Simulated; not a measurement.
# SnAs2S6K2, r2SCAN: a self-consistent calculation at fixed positions

Program: an electronic-structure code (development build), plane waves with its own PAW datasets. The cell is a slab in vacuum. It was generated, and needn't be a real material.

## Input

Lengths are in Å, energies in eV and positions fractional. Keys for the starting density, mixing and convergence are left out.

```yaml
crystal:
  lattice:
    - [6.528683, 0.0, 0.0]
    - [0.077479, 7.112018, 0.0]
    - [0.0, 0.0, 20.71893062]
  atoms:
    - { symbol: Sn, position: [0.23458, 0.026763, 0.49525834] }
    - { symbol: As, position: [0.746589, 0.084222, 0.58924746] }
    - { symbol: As, position: [0.733344, 0.925103, 0.41353481] }
    - { symbol: S, position: [0.535198, 0.237163, 0.54264143] }
    - { symbol: S, position: [0.205282, 0.209956, 0.41177746] }
    - { symbol: S, position: [0.033969, 0.190586, 0.55711785] }
    - { symbol: S, position: [0.96614, 0.780808, 0.4617109] }
    - { symbol: S, position: [0.286971, 0.783507, 0.58860828] }
    - { symbol: S, position: [0.483099, 0.80442, 0.43469952] }
    - { symbol: K, position: [0.792382, 0.593685, 0.58974717] }
    - { symbol: K, position: [0.728007, 0.367679, 0.41025283] }
kpoints:
  mp_grid: { grid: [3, 3, 1], shift: [0.0, 0.5, 0.0] }
magnetization:
  spin_polarized: false
scf:
  occupations: { method: fermi_dirac, width: 0.0432 }
  lower_state_search: "off"
hamiltonian:
  pseudopotentials: { kind: paw }
  xc: r2scan
efield:
  axis: 3
  dipole_correction: true
  amplitude: 0.069
basis:
  ecutwfc: 500
```

## Result

- Free energy: -24288.6473 eV per cell, -2208.0588 eV per atom (its zero depends on the PAW datasets)
- Energy extrapolated to zero smearing: -24288.6408 eV per cell
- Valence electrons: 98
- k-points at the start of the run: 5
- Spin: not polarised

Electrons near each atom are the smooth valence density's integral over a sphere (radii in Å: Sn 1.40, As 1.40, S 1.32, K 1.40). The spheres may overlap, only waves up to 11 Å⁻¹ are summed, and the values aren't ionic charges.

| Atom | Electrons |
|---|---|
| Sn 1 | 12.68 |
| As 2 | 14.40 |
| As 3 | 14.71 |
| S 4 | 5.57 |
| S 5 | 5.43 |
| S 6 | 5.68 |
| S 7 | 5.49 |
| S 8 | 5.11 |
| S 9 | 5.73 |
| K 10 | 7.81 |
| K 11 | 7.82 |

Long-wave Fourier components of the smooth valence density, as its integral over the cell times exp(-iG·r), in electrons:

| h k l | d, Å | Re | Im |
|---|---|---|---|
| 0 0 1 | 20.719 | -86.4 | -0.32 |
| 0 0 2 | 10.360 | 56.3 | 0.72 |
| 0 1 0 | 7.112 | 32.1 | -4.11 |
| 0 0 3 | 6.906 | -18.7 | -1.20 |
| 0 1 1 | 6.727 | -27.0 | 2.46 |
| 0 1 -1 | 6.727 | -31.4 | 5.06 |
| 1 0 0 | 6.528 | 0.62 | 19.9 |
| 1 0 1 | 6.226 | -1.11 | -13.3 |
| 1 0 -1 | 6.226 | -0.52 | -17.2 |
| 0 1 2 | 5.863 | 16.7 | -0.50 |
| 0 1 -2 | 5.863 | 26.3 | -5.20 |
| 1 0 2 | 5.523 | 1.75 | -0.22 |
| 1 0 -2 | 5.523 | 0.87 | 6.24 |
| 0 0 4 | 5.180 | -13.7 | 1.67 |

This state isn't known to be the ground state.
